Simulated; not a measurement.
# Te4Sb4Fe4, PBE: a self-consistent calculation at fixed positions

Program: an electronic-structure code (development build), plane waves with its own PAW datasets. The cell is a slab in vacuum. It was generated, and needn't be a real material.

## Input

Lengths are in Å, energies in eV and positions fractional. Keys for the starting density, mixing and convergence are left out.

```yaml
crystal:
  lattice:
    - [9.780873, 0.0, 0.0]
    - [0.049716, -6.947165, 0.0]
    - [0.0, 0.0, 16.219699]
  atoms:
    - { symbol: Te, position: [0.899536, 0.019967, 0.047984] }
    - { symbol: Te, position: [0.41748, 0.032004, 0.057481] }
    - { symbol: Te, position: [0.641997, 0.448577, 0.190836] }
    - { symbol: Te, position: [0.20952, 0.542683, 0.200652] }
    - { symbol: Sb, position: [0.94385, 0.350698, 0.291179] }
    - { symbol: Sb, position: [0.843033, 0.622628, 0.050474] }
    - { symbol: Sb, position: [0.287206, 0.172739, 0.189287] }
    - { symbol: Sb, position: [0.688146, 0.887761, 0.288902] }
    - { symbol: Fe, position: [0.434419, 0.58143, 0.125579] }
    - { symbol: Fe, position: [0.082226, 0.414709, 0.034858] }
    - { symbol: Fe, position: [0.082571, 0.90345, 0.192962] }
    - { symbol: Fe, position: [0.673331, 0.137161, 0.119388] }
kpoints:
  mp_grid: { grid: [2, 3, 1], shift: [0.0, 0.5, 0.0] }
magnetization:
  spin_polarized: false
scf:
  occupations: { method: fermi_dirac }
  lower_state_search: "off"
hamiltonian:
  pseudopotentials: { kind: paw }
  xc: pbe
basis:
  ecutwfc: 420
```

## Result

- Free energy: -71762.3256 eV per cell, -5980.1938 eV per atom (its zero depends on the PAW datasets)
- Energy extrapolated to zero smearing: -71761.7231 eV per cell
- Valence electrons: 188
- k-points at the start of the run: 4
- Spin: not polarised

Electrons near each atom are the smooth valence density's integral over a sphere (radii in Å: Te 1.40, Sb 1.40, Fe 1.40). The spheres may overlap, only waves up to 11 Å⁻¹ are summed, and the values aren't ionic charges.

| Atom | Electrons |
|---|---|
| Te 1 | 14.03 |
| Te 2 | 14.04 |
| Te 3 | 14.10 |
| Te 4 | 14.12 |
| Sb 5 | 12.78 |
| Sb 6 | 12.92 |
| Sb 7 | 13.08 |
| Sb 8 | 12.77 |
| Fe 9 | 15.29 |
| Fe 10 | 14.93 |
| Fe 11 | 15.00 |
| Fe 12 | 15.30 |

Long-wave Fourier components of the smooth valence density, as the integral over the cell of the density times exp(-iG·r), in electrons:

| h k l | d, Å | Re | Im |
|---|---|---|---|
| 0 0 1 | 16.220 | 95.7 | -126 |
| 1 0 0 | 9.781 | 11.3 | 6.85 |
| 1 0 1 | 8.376 | 5.12 | -2.76 |
| 1 0 -1 | 8.376 | 2.26 | -0.12 |
| 0 0 2 | 8.110 | -19.3 | -87.5 |
| 0 1 0 | 6.947 | -3.87 | -13.1 |
| 0 1 1 | 6.386 | -8.20 | -2.01 |
| 0 1 -1 | 6.386 | 8.26 | -12.4 |
| 1 0 2 | 6.243 | -4.26 | 21.1 |
| 1 0 -2 | 6.243 | 18.3 | -5.60 |
| 1 1 0 | 5.683 | -8.91 | 9.26 |
| 1 -1 0 | 5.645 | -3.48 | 11.7 |
| 0 0 3 | 5.407 | -15.9 | -18.3 |
| 1 1 1 | 5.363 | 1.77 | 5.94 |

This state isn't known to be the ground state. Spin polarisation was switched off, and a magnetic state may lie much lower.
